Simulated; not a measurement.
# Tl4Mg4, PBEsol: a self-consistent calculation at fixed positions

Program: an electronic-structure code (development build), plane waves with its own PAW datasets. The cell is a crystal's, with a point defect. It was generated, and needn't be a real material.

## Input

Lengths are in Å, energies in eV and positions fractional. Keys for the starting density, mixing and convergence are left out.

```yaml
crystal:
  lattice:
    - [7.302208, 0.080162, 0.035605]
    - [0.080162, 7.095408, -0.011643]
    - [0.017802, -0.005821, 3.640373]
  atoms:
    - { symbol: Tl, position: [0.24656, 0.239862, 0.564072] }
    - { symbol: Mg, position: [0.23018, 0.755891, 0.423548] }
    - { symbol: Tl, position: [0.761095, 0.233442, 0.475521] }
    - { symbol: Tl, position: [0.763347, 0.716227, 0.475419] }
    - { symbol: Tl, position: [0.000499, 0.003855, 0.056025] }
    - { symbol: Mg, position: [0.989343, 0.524975, 0.990215] }
    - { symbol: Mg, position: [0.470515, 0.991413, 0.029803] }
    - { symbol: Mg, position: [0.528165, 0.508688, 0.985503] }
kpoints:
  mp_grid: { grid: [3, 3, 5], shift: [0.0, 0.0, 0.5] }
magnetization:
  spin_polarized: false
scf:
  occupations: { method: methfessel_paxton, width: 0.2251 }
  lower_state_search: "off"
hamiltonian:
  pseudopotentials: { kind: paw }
  xc: pbesol
basis:
  ecutwfc: 420
```

## Result

- Free energy: -52830.1932 eV per cell, -6603.7742 eV per atom (its zero depends on the PAW datasets)
- Energy extrapolated to zero smearing: -52830.1955 eV per cell
- Valence electrons: 92
- k-points at the start of the run: 23
- Spin: not polarised

Electrons near each atom are the smooth valence density's integral over a sphere (radii in Å: Tl 1.40, Mg 1.40). The spheres may overlap, only waves up to 11 Å⁻¹ are summed, and the values aren't ionic charges.

| Atom | Electrons |
|---|---|
| Tl 1 | 11.36 |
| Mg 2 | 8.92 |
| Tl 3 | 11.39 |
| Tl 4 | 11.42 |
| Tl 5 | 11.42 |
| Mg 6 | 8.92 |
| Mg 7 | 8.83 |
| Mg 8 | 8.82 |

Long-wave Fourier components of the smooth valence density, as its integral over the cell times exp(-iG·r), in electrons:

| h k l | d, Å | Re | Im |
|---|---|---|---|
| 1 0 0 | 7.301 | 5.74 | 2.81 |
| 0 1 0 | 7.094 | 2.22 | -0.28 |
| 1 1 0 | 5.145 | 0.11 | -4.59 |
| 1 -1 0 | 5.032 | 3.28 | -6.86 |
| 2 0 0 | 3.650 | -2.02 | 1.41 |
| 0 0 1 | 3.640 | -0.31 | -5.97 |
| 0 2 0 | 3.547 | -0.65 | -8.27 |
| 2 1 0 | 3.276 | 1.52 | 6.25 |
| 1 0 1 | 3.271 | -0.46 | -3.07 |
| 1 0 -1 | 3.245 | -3.41 | 0.95 |
| 0 1 -1 | 3.243 | -6.36 | 7.19 |
| 0 1 1 | 3.234 | 6.07 | -2.53 |
| 1 2 0 | 3.219 | 2.64 | -1.96 |
| 2 -1 0 | 3.217 | -0.80 | 1.69 |

This state isn't known to be the ground state.
